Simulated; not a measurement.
# In2Ag2Te4, a composed functional: a self-consistent calculation at fixed positions

Program: an electronic-structure code (development build), plane waves with its own PAW datasets. The cell is a known structure type with other elements put in, at an estimated volume. It was generated, and needn't be a real material.

## Input

Lengths are in Å, energies in eV and positions fractional. Keys for the starting density, mixing and convergence are left out.

```yaml
crystal:
  lattice:
    - [0.0, 6.58362, 0.0]
    - [6.58362, 0.0, 0.0]
    - [3.29181, 3.29181, -6.185215]
  atoms:
    - { symbol: In, position: [0.5, 0.5, 0.0] }
    - { symbol: In, position: [0.25, 0.75, 0.5] }
    - { symbol: Ag, position: [0.0, 0.0, 0.0] }
    - { symbol: Ag, position: [0.75, 0.25, 0.5] }
    - { symbol: Te, position: [0.375, 0.385, 0.75] }
    - { symbol: Te, position: [0.615, 0.125, 0.25] }
    - { symbol: Te, position: [0.875, 0.865, 0.75] }
    - { symbol: Te, position: [0.135, 0.625, 0.25] }
kpoints:
  mp_grid: { grid: [2, 2, 2], shift: [0, 0, 0] }
magnetization:
  spin_polarized: false
scf:
  occupations: { method: fermi_dirac, width: 0.0204 }
hamiltonian:
  pseudopotentials: { kind: paw }
  xc:
    exchange: pbe
    correlation: pbe
    exx: { coeff: 0.285, omega: 0.295 }
basis:
  ecutwfc: 420
```

## Result

The hybrid ran on the mesh above. Its free energy and density were then corrected to a 3×3×3 mesh, by adding the change that a PBE run showed between the two meshes.

- Free energy: -54336.0085 eV per cell, -6792.0011 eV per atom (its zero depends on the PAW datasets)
- Valence electrons: 128
- k-points at the start of the run: 4
- Spin: not polarised

Electrons near each atom are the smooth valence density's integral over a sphere (radii in Å: In 1.40, Ag 1.40, Te 1.40). The spheres may overlap, only waves up to 11 Å⁻¹ are summed, and the values aren't ionic charges.

| Atom | Electrons |
|---|---|
| In 1 | 11.48 |
| In 2 | 11.48 |
| Ag 3 | 18.02 |
| Ag 4 | 18.02 |
| Te 5 | 14.18 |
| Te 6 | 14.18 |
| Te 7 | 14.18 |
| Te 8 | 14.18 |

Long-wave Fourier components of the smooth valence density, as its integral over the cell times exp(-iG·r), in electrons:

| h k l | d, Å | Re | Im |
|---|---|---|---|
| 0 1 0 | 5.812 | 4.81 | -4.81 |
| 0 1 1 | 5.812 | 4.81 | 4.81 |
| 1 0 0 | 5.812 | 4.81 | 4.81 |
| 1 0 1 | 5.812 | 4.81 | -4.81 |
| 1 1 0 | 3.720 | 46.5 | 44.2 |
| 1 1 2 | 3.720 | 46.5 | -44.2 |
| 1 -1 1 | 3.720 | 46.5 | 44.2 |
| 1 -1 -1 | 3.720 | 46.5 | -44.2 |
| 0 1 2 | 3.495 | 6.51 | -6.51 |
| 0 1 -1 | 3.495 | 6.51 | 6.51 |
| 1 0 2 | 3.495 | 6.51 | 6.51 |
| 1 0 -1 | 3.495 | 6.51 | -6.51 |
| 0 2 1 | 3.292 | 2.76 | 0.00 |
| 2 0 1 | 3.292 | 2.76 | 0.00 |

This state isn't known to be the ground state.
